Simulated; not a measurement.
# S2CeCs, PBE: a self-consistent calculation at fixed positions

Program: an electronic-structure code (development build), plane waves with its own PAW datasets. The cell is a known structure type with other elements put in, at an estimated volume. It was generated, and needn't be a real material.

## Input

Lengths are in Å, energies in eV and positions fractional. Keys for the starting density, mixing and convergence are left out.

```yaml
crystal:
  lattice:
    - [2.073681, 3.591718, 0.0]
    - [-2.073681, 3.591718, 0.0]
    - [0.0, -2.394479, 7.436352]
  atoms:
    - { symbol: S, position: [0.23501, 0.23501, 0.70503] }
    - { symbol: S, position: [0.76499, 0.76499, 0.29497] }
    - { symbol: Ce, position: [0.5, 0.5, 0.5] }
    - { symbol: Cs, position: [0.0, 0.0, 0.0] }
kpoints:
  mp_grid: { grid: [5, 5, 3], shift: [0.5, 0.5, 0.0] }
magnetization:
  spin_polarized: false
scf:
  occupations: { method: fermi_dirac }
  lower_state_search: "off"
hamiltonian:
  pseudopotentials: { kind: paw }
  xc: pbe
basis:
  ecutwfc: 420
```

## Result

- Free energy: -14057.1717 eV per cell, -3514.2929 eV per atom (its zero depends on the PAW datasets)
- Energy extrapolated to zero smearing: -14057.0225 eV per cell
- Valence electrons: 33
- k-points at the start of the run: 24
- Spin: not polarised

Electrons near each atom are the smooth valence density's integral over a sphere (radii in Å: S 1.32, Ce 1.40, Cs 1.40). The spheres may overlap, only waves up to 11 Å⁻¹ are summed, and the values aren't ionic charges.

| Atom | Electrons |
|---|---|
| S 1 | 5.41 |
| S 2 | 5.41 |
| Ce 3 | 9.32 |
| Cs 4 | 6.76 |

Long-wave Fourier components of the smooth valence density, as its integral over the cell times exp(-iG·r), in electrons:

| h k l | d, Å | Re | Im |
|---|---|---|---|
| 0 0 1 | 7.436 | -5.66 | 0.00 |
| 0 0 2 | 3.718 | 4.33 | 0.00 |
| 0 1 0 | 3.546 | -1.12 | 0.00 |
| 1 0 0 | 3.546 | -1.12 | 0.00 |
| 1 1 -1 | 3.546 | -1.11 | 0.00 |
| 0 1 -1 | 3.419 | 2.89 | 0.00 |
| 1 0 -1 | 3.419 | 2.89 | 0.00 |
| 1 1 0 | 3.419 | 2.89 | 0.00 |
| 0 1 1 | 3.020 | 12.8 | 0.00 |
| 1 0 1 | 3.020 | 12.8 | 0.00 |
| 1 1 -2 | 3.020 | 12.8 | 0.00 |
| 0 1 -2 | 2.798 | 0.65 | 0.00 |
| 1 0 -2 | 2.798 | 0.65 | 0.00 |
| 1 1 1 | 2.798 | 0.65 | 0.00 |

This state isn't known to be the ground state.
